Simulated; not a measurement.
# BrI2NLi6, a composed functional: a self-consistent calculation at fixed positions

Program: an electronic-structure code (development build), plane waves with its own PAW datasets. The cell is a slab in vacuum. It was generated, and needn't be a real material.

## Input

Lengths are in Å, energies in eV and positions fractional. Keys for the starting density, mixing and convergence are left out.

```yaml
crystal:
  lattice:
    - [6.63854, 0.0, 0.0]
    - [-0.146066, -6.515541, 0.0]
    - [0.0, 0.0, 21.04306331]
  atoms:
    - { symbol: Br, position: [0.268254, 0.691551, 0.51495643] }
    - { symbol: I, position: [0.781579, 0.713992, 0.40393359] }
    - { symbol: I, position: [0.284832, 0.21353, 0.40448023] }
    - { symbol: "N", position: [0.764115, 0.188254, 0.51282971] }
    - { symbol: Li, position: [0.951918, 0.378896, 0.51390524] }
    - { symbol: Li, position: [0.778846, 0.212458, 0.43452662] }
    - { symbol: Li, position: [0.585366, 0.018329, 0.51626482] }
    - { symbol: Li, position: [0.755886, 0.178426, 0.59606642] }
    - { symbol: Li, position: [0.951514, 0.019482, 0.51474987] }
    - { symbol: Li, position: [0.579642, 0.379353, 0.51482749] }
kpoints:
  mp_grid: { grid: [3, 3, 1], shift: [0.0, 0.0, 0.0] }
magnetization:
  spin_polarized: false
scf:
  occupations: { method: fermi_dirac }
  lower_state_search: "off"
hamiltonian:
  pseudopotentials: { kind: paw }
  xc: { exchange: { slater: 0.29, rpw86: 0.71 }, correlation: pbe }
efield:
  axis: 3
  dipole_correction: true
basis:
  ecutwfc: 420
```

## Result

- Free energy: -19355.8331 eV per cell, -1935.5833 eV per atom (its zero depends on the PAW datasets)
- Energy extrapolated to zero smearing: -19355.8012 eV per cell
- Valence electrons: 64
- k-points at the start of the run: 5
- Spin: not polarised

Electrons near each atom are the smooth valence density's integral over a sphere (radii in Å: Br 1.40, I 1.40, N 1.02, Li 1.40). The spheres may overlap, only waves up to 11 Å⁻¹ are summed, and the values aren't ionic charges.

| Atom | Electrons |
|---|---|
| Br 1 | 5.98 |
| I 2 | 15.02 |
| I 3 | 15.02 |
| N 4 | 5.11 |
| Li 5 | 3.34 |
| Li 6 | 3.51 |
| Li 7 | 3.79 |
| Li 8 | 3.26 |
| Li 9 | 3.51 |
| Li 10 | 3.25 |

Long-wave Fourier components of the smooth valence density, as its integral over the cell times exp(-iG·r), in electrons:

| h k l | d, Å | Re | Im |
|---|---|---|---|
| 0 0 1 | 21.043 | -56.4 | -16.6 |
| 0 0 2 | 10.521 | 37.0 | 25.9 |
| 0 0 3 | 7.014 | -13.9 | -24.0 |
| 1 0 0 | 6.637 | 0.40 | 7.80 |
| 0 1 0 | 6.516 | 2.70 | -7.50 |
| 1 0 1 | 6.330 | -0.91 | -7.16 |
| 1 0 -1 | 6.330 | 0.09 | -7.21 |
| 0 1 1 | 6.224 | -1.98 | 7.43 |
| 0 1 -1 | 6.224 | -3.01 | 6.59 |
| 1 0 2 | 5.613 | 1.22 | 5.59 |
| 1 0 -2 | 5.613 | -0.38 | 5.61 |
| 0 1 2 | 5.539 | 1.19 | -6.37 |
| 0 1 -2 | 5.539 | 2.70 | -5.00 |
| 0 0 4 | 5.261 | -4.32 | 12.7 |

This state isn't known to be the ground state.
